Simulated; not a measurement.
# HfF6Rb2, a composed functional: a self-consistent calculation at fixed positions

Program: an electronic-structure code (development build), plane waves with its own PAW datasets. The cell is strained, with displaced atoms. It was generated, and needn't be a real material.

## Input

Lengths are in Å, energies in eV and positions fractional. Keys for the starting density, mixing and convergence are left out.

```yaml
crystal:
  lattice:
    - [6.110312, -0.02275, -0.082684]
    - [-3.074859, 5.300563, -0.062596]
    - [-0.064904, -0.09421, 4.777631]
  atoms:
    - { symbol: Hf, position: [0.015981, 0.012642, 0.002324] }
    - { symbol: F, position: [0.16199, 0.813545, 0.18675] }
    - { symbol: F, position: [0.164046, 0.335304, 0.199809] }
    - { symbol: F, position: [0.673319, 0.837088, 0.17726] }
    - { symbol: F, position: [0.83165, 0.184206, 0.792565] }
    - { symbol: F, position: [0.304885, 0.129166, 0.785853] }
    - { symbol: F, position: [0.831069, 0.650668, 0.795306] }
    - { symbol: Rb, position: [0.335128, 0.654956, 0.687409] }
    - { symbol: Rb, position: [0.694856, 0.357941, 0.311553] }
kpoints:
  mp_grid: { grid: [2, 2, 3], shift: [0, 0, 0] }
magnetization:
  spin_polarized: false
scf:
  occupations: { method: fermi_dirac }
hamiltonian:
  pseudopotentials: { kind: paw }
  xc:
    exchange: pbe
    correlation: pbe
    exx: [{ coeff: 0.25, omega: 0.968 }, { coeff: 0.1 }]
basis:
  ecutwfc: 420
```

## Result

The hybrid ran on the mesh above. Its free energy and density were then corrected to a 4×4×4 mesh, by adding the change that a PBE run showed between the two meshes.

- Free energy: -27121.2101 eV per cell, -3013.4678 eV per atom (its zero depends on the PAW datasets)
- Valence electrons: 86
- k-points at the start of the run: 8
- Spin: not polarised

Electrons near each atom are the smooth valence density's integral over a sphere (radii in Å: Hf 1.40, F 0.96, Rb 1.40). The spheres may overlap, only waves up to 11 Å⁻¹ are summed, and the values aren't ionic charges.

| Atom | Electrons |
|---|---|
| Hf 1 | 24.53 |
| F 2 | 6.76 |
| F 3 | 6.80 |
| F 4 | 6.77 |
| F 5 | 6.74 |
| F 6 | 6.82 |
| F 7 | 6.75 |
| Rb 8 | 7.46 |
| Rb 9 | 7.46 |

Long-wave Fourier components of the smooth valence density, as its integral over the cell times exp(-iG·r), in electrons:

| h k l | d, Å | Re | Im |
|---|---|---|---|
| 1 -1 0 | 5.308 | 20.1 | -0.64 |
| 0 1 0 | 5.286 | 19.9 | -0.77 |
| 1 0 0 | 5.270 | 24.2 | -1.66 |
| 0 0 1 | 4.774 | 28.9 | 0.56 |
| 1 0 -1 | 3.617 | 23.7 | -0.96 |
| 0 1 -1 | 3.615 | 21.2 | -0.82 |
| 1 -1 -1 | 3.556 | 19.4 | 0.54 |
| 1 -1 1 | 3.542 | 24.7 | -0.48 |
| 0 1 1 | 3.475 | 25.1 | 1.05 |
| 1 0 1 | 3.464 | 21.2 | -2.29 |
| 1 -2 0 | 3.063 | 14.8 | 0.07 |
| 2 -1 0 | 3.054 | 14.6 | -4.24 |
| 1 1 0 | 3.042 | 14.7 | -6.50 |
| 2 -2 0 | 2.654 | -2.75 | 0.42 |

This state isn't known to be the ground state.
